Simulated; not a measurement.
# RuY, PBE: a self-consistent calculation at fixed positions

Program: an electronic-structure code (development build), plane waves with its own PAW datasets. The cell is a known structure type with other elements put in, then strained and with its atoms displaced. It was generated, and needn't be a real material.

## Input

Lengths are in Å, energies in eV and positions fractional. Keys for the starting density, mixing and convergence are left out.

```yaml
crystal:
  lattice:
    - [3.389523, 0.042938, -0.027392]
    - [0.042938, 3.394852, -0.055406]
    - [-0.027392, -0.055406, 3.445098]
  atoms:
    - { symbol: Ru, position: [0.571788, 0.428353, 0.47814] }
    - { symbol: "Y", position: [0.010813, 0.964965, 0.95544] }
kpoints:
  mp_grid: { grid: [5, 5, 5], shift: [0.0, 0.0, 0.0] }
magnetization:
  spin_polarized: false
scf:
  occupations: { method: fermi_dirac }
  lower_state_search: "off"
hamiltonian:
  pseudopotentials: { kind: paw }
  xc: pbe
basis:
  ecutwfc: 420
```

## Result

- Free energy: -9727.6454 eV per cell, -4863.8227 eV per atom (its zero depends on the PAW datasets)
- Energy extrapolated to zero smearing: -9727.6003 eV per cell
- Valence electrons: 27
- k-points at the start of the run: 63
- Spin: not polarised

Electrons near each atom are the smooth valence density's integral over a sphere (radii in Å: Ru 1.40, Y 1.40). The spheres may overlap, only waves up to 11 Å⁻¹ are summed, and the values aren't ionic charges.

| Atom | Electrons |
|---|---|
| Ru 1 | 15.11 |
| Y 2 | 9.14 |

Long-wave Fourier components of the smooth valence density, as its integral over the cell times exp(-iG·r), in electrons:

| h k l | d, Å | Re | Im |
|---|---|---|---|
| 0 0 1 | 3.443 | -4.88 | 0.22 |
| 0 1 0 | 3.393 | -3.78 | -3.38 |
| 1 0 0 | 3.388 | -3.64 | 4.30 |
| 0 1 -1 | 2.457 | 11.5 | 2.17 |
| 1 0 -1 | 2.434 | 10.2 | -5.65 |
| 1 1 0 | 2.428 | 11.6 | 0.59 |
| 1 0 1 | 2.397 | 11.0 | -1.53 |
| 0 1 1 | 2.379 | 9.59 | 5.99 |
| 1 -1 0 | 2.368 | 8.26 | -6.93 |
| 1 1 -1 | 2.017 | -2.91 | 0.44 |
| 1 -1 1 | 1.962 | -1.27 | 3.82 |
| 1 1 1 | 1.953 | -3.01 | 0.38 |
| 1 -1 -1 | 1.941 | -0.51 | 3.26 |
| 0 0 2 | 1.722 | 5.78 | 2.20 |

This state isn't known to be the ground state.
